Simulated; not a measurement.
# In2F6, PBE: a self-consistent calculation at fixed positions

Program: an electronic-structure code (development build), plane waves with its own PAW datasets. The cell is strained, with displaced atoms. It was generated, and needn't be a real material.

## Input

Lengths are in Å, energies in eV and positions fractional. Keys for the starting density, mixing and convergence are left out.

```yaml
crystal:
  lattice:
    - [5.437654, 0.006026, 0.112366]
    - [-2.713608, 4.768608, -0.098152]
    - [-2.617552, 1.544599, 4.703384]
  atoms:
    - { symbol: In, position: [0.007467, 0.040015, 0.977388] }
    - { symbol: In, position: [0.48917, 0.507474, 0.491173] }
    - { symbol: F, position: [0.871231, 0.755133, 0.726831] }
    - { symbol: F, position: [0.207779, 0.342924, 0.765449] }
    - { symbol: F, position: [0.629232, 0.154355, 0.736422] }
    - { symbol: F, position: [0.102062, 0.218503, 0.212746] }
    - { symbol: F, position: [0.783333, 0.662712, 0.246422] }
    - { symbol: F, position: [0.324413, 0.83942, 0.243086] }
kpoints:
  mp_grid: { grid: [4, 4, 4], shift: [0.5, 0.0, 0.5] }
magnetization:
  spin_polarized: false
scf:
  occupations: { method: fermi_dirac }
  lower_state_search: "off"
hamiltonian:
  pseudopotentials: { kind: paw }
  xc: pbe
basis:
  ecutwfc: 420
```

## Result

- Free energy: -16046.0605 eV per cell, -2005.7576 eV per atom (its zero depends on the PAW datasets)
- Energy extrapolated to zero smearing: -16046.0605 eV per cell
- Valence electrons: 68
- k-points at the start of the run: 32
- Spin: not polarised

Electrons near each atom are the smooth valence density's integral over a sphere (radii in Å: In 1.40, F 0.96). The spheres may overlap, only waves up to 11 Å⁻¹ are summed, and the values aren't ionic charges.

| Atom | Electrons |
|---|---|
| In 1 | 12.89 |
| In 2 | 11.40 |
| F 3 | 6.70 |
| F 4 | 6.89 |
| F 5 | 6.73 |
| F 6 | 6.86 |
| F 7 | 6.71 |
| F 8 | 6.73 |

Long-wave Fourier components of the smooth valence density, as its integral over the cell times exp(-iG·r), in electrons:

| h k l | d, Å | Re | Im |
|---|---|---|---|
| 0 0 1 | 4.770 | 1.01 | 0.88 |
| 0 1 0 | 4.551 | 1.38 | -1.49 |
| 1 0 0 | 4.526 | 5.33 | -1.21 |
| 1 -1 -1 | 4.421 | 1.59 | 2.36 |
| 1 -1 0 | 4.022 | 23.3 | 1.67 |
| 0 1 1 | 3.937 | 26.1 | -3.87 |
| 1 0 -1 | 3.896 | 24.5 | -2.40 |
| 1 0 1 | 2.891 | 10.0 | -2.17 |
| 0 1 -1 | 2.887 | 6.00 | -4.46 |
| 1 -1 -2 | 2.791 | 10.4 | 1.78 |
| 1 1 0 | 2.748 | 1.59 | -2.39 |
| 1 -2 -1 | 2.742 | -2.26 | 5.04 |
| 2 -1 -1 | 2.717 | 1.26 | -1.32 |
| 1 -1 1 | 2.497 | 0.37 | 2.46 |

This state isn't known to be the ground state.
